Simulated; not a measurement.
# Hf6Si6Ni4, PBE: a self-consistent calculation at fixed positions

Program: an electronic-structure code (development build), plane waves with its own PAW datasets. The cell is a crystal's, with a point defect. It was generated, and needn't be a real material.

## Input

Lengths are in Å, energies in eV and positions fractional. Keys for the starting density, mixing and convergence are left out.

```yaml
crystal:
  lattice:
    - [3.782997, 0.00811, 0.045864]
    - [1.88106, -5.015286, 0.054116]
    - [-0.155668, 0.082233, -13.24279]
  atoms:
    - { symbol: Hf, position: [0.140419, 0.715067, 0.755089] }
    - { symbol: Hf, position: [0.821924, 0.294134, 0.254254] }
    - { symbol: Si, position: [0.836286, 0.33474, 0.742259] }
    - { symbol: Si, position: [0.158391, 0.670575, 0.248863] }
    - { symbol: Si, position: [0.082628, 0.790005, 0.95925] }
    - { symbol: Ni, position: [0.925856, 0.20596, 0.463059] }
    - { symbol: Si, position: [0.881869, 0.221247, 0.043421] }
    - { symbol: Si, position: [0.127166, 0.769426, 0.530126] }
    - { symbol: Si, position: [0.726763, 0.549325, 0.92102] }
    - { symbol: Ni, position: [0.284538, 0.449955, 0.416444] }
    - { symbol: Ni, position: [0.306634, 0.423587, 0.090987] }
    - { symbol: Ni, position: [0.723343, 0.573997, 0.591517] }
    - { symbol: Hf, position: [0.413851, 0.128616, 0.880402] }
    - { symbol: Hf, position: [0.589943, 0.833973, 0.389328] }
    - { symbol: Hf, position: [0.556228, 0.861667, 0.12139] }
    - { symbol: Hf, position: [0.424161, 0.131411, 0.615608] }
kpoints:
  mp_grid: { grid: [5, 4, 2], shift: [0.0, 0.5, 0.0] }
magnetization:
  spin_polarized: false
scf:
  occupations: { method: fermi_dirac }
  lower_state_search: "off"
hamiltonian:
  pseudopotentials: { kind: paw }
  xc: pbe
basis:
  ecutwfc: 420
```

## Result

- Free energy: -121511.5905 eV per cell, -7594.4744 eV per atom (its zero depends on the PAW datasets)
- Energy extrapolated to zero smearing: -121511.4299 eV per cell
- Valence electrons: 252
- k-points at the start of the run: 20
- Spin: not polarised

Electrons near each atom are the smooth valence density's integral over a sphere (radii in Å: Hf 1.40, Si 1.40, Ni 1.38). The spheres may overlap, only waves up to 11 Å⁻¹ are summed, and the values aren't ionic charges.

| Atom | Electrons |
|---|---|
| Hf 1 | 24.01 |
| Hf 2 | 23.95 |
| Si 3 | 3.72 |
| Si 4 | 3.74 |
| Si 5 | 3.94 |
| Ni 6 | 17.95 |
| Si 7 | 4.00 |
| Si 8 | 4.00 |
| Si 9 | 3.82 |
| Ni 10 | 18.04 |
| Ni 11 | 18.11 |
| Ni 12 | 18.04 |
| Hf 13 | 24.08 |
| Hf 14 | 24.04 |
| Hf 15 | 24.01 |
| Hf 16 | 23.95 |

Long-wave Fourier components of the smooth valence density, as the integral over the cell of the density times exp(-iG·r), in electrons:

| h k l | d, Å | Re | Im |
|---|---|---|---|
| 0 0 1 | 13.239 | -27.3 | -10.1 |
| 0 0 2 | 6.620 | 3.63 | -5.08 |
| 0 1 0 | 5.019 | 1.52 | -13.3 |
| 0 1 -1 | 4.713 | 18.4 | -5.38 |
| 0 1 1 | 4.674 | 0.43 | 14.6 |
| 0 0 3 | 4.413 | -15.3 | -23.0 |
| 0 1 -2 | 4.024 | -4.16 | -22.0 |
| 0 1 2 | 3.975 | 8.68 | -3.40 |
| 1 0 0 | 3.545 | -39.5 | -5.68 |
| 1 1 0 | 3.534 | -36.7 | -0.41 |
| 1 0 -1 | 3.439 | -42.3 | -23.6 |
| 1 1 -1 | 3.438 | 19.7 | 26.7 |
| 1 0 1 | 3.409 | 20.7 | -15.3 |
| 1 1 1 | 3.392 | -28.7 | 11.8 |

This state isn't known to be the ground state. Spin polarisation was switched off, and a magnetic state may lie much lower.
